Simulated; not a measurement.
# GaSe, PBE: a self-consistent calculation at fixed positions

Program: an electronic-structure code (development build), plane waves with its own PAW datasets. The cell is a known structure type with other elements put in, at an estimated volume. It was generated, and needn't be a real material.

## Input

Lengths are in Å, energies in eV and positions fractional. Keys for the starting density, mixing and convergence are left out.

```yaml
crystal:
  lattice:
    - [0.0, 2.813226, 2.813226]
    - [2.813226, 0.0, 2.813226]
    - [2.813226, 2.813226, 0.0]
  atoms:
    - { symbol: Ga, position: [0.0, 0.0, 0.0] }
    - { symbol: Se, position: [0.5, 0.5, 0.5] }
kpoints:
  mp_grid: { grid: [6, 6, 6], shift: [0.0, 0.0, 0.0] }
magnetization:
  spin_polarized: false
scf:
  occupations: { method: cold, width: 0.0242 }
  lower_state_search: "off"
hamiltonian:
  pseudopotentials: { kind: paw }
  xc: pbe
basis:
  ecutwfc: 420
```

## Result

- Free energy: -9252.7581 eV per cell, -4626.3790 eV per atom (its zero depends on the PAW datasets)
- Energy extrapolated to zero smearing: -9252.7579 eV per cell
- Valence electrons: 29
- k-points at the start of the run: 16
- Spin: not polarised

Electrons near each atom are the smooth valence density's integral over a sphere (radii in Å: Ga 1.40, Se 1.40). The spheres may overlap, only waves up to 11 Å⁻¹ are summed, and the values aren't ionic charges.

| Atom | Electrons |
|---|---|
| Ga 1 | 11.65 |
| Se 2 | 14.91 |

Long-wave Fourier components of the smooth valence density, as its integral over the cell times exp(-iG·r), in electrons:

| h k l | d, Å | Re | Im |
|---|---|---|---|
| 0 0 1 | 3.248 | -2.02 | 0.00 |
| 0 1 0 | 3.248 | -2.02 | 0.00 |
| 1 0 0 | 3.248 | -2.02 | 0.00 |
| 1 1 1 | 3.248 | -2.02 | 0.00 |
| 0 1 1 | 2.813 | 19.1 | 0.00 |
| 1 0 1 | 2.813 | 19.1 | 0.00 |
| 1 1 0 | 2.813 | 19.1 | 0.00 |
| 1 2 1 | 1.989 | 14.6 | 0.00 |
| 2 1 1 | 1.989 | 14.6 | 0.00 |
| 0 1 -1 | 1.989 | 14.6 | 0.00 |
| 1 0 -1 | 1.989 | 14.6 | 0.00 |
| 1 1 2 | 1.989 | 14.6 | 0.00 |
| 1 -1 0 | 1.989 | 14.6 | 0.00 |
| 1 2 2 | 1.696 | -0.43 | 0.00 |

This state isn't known to be the ground state.
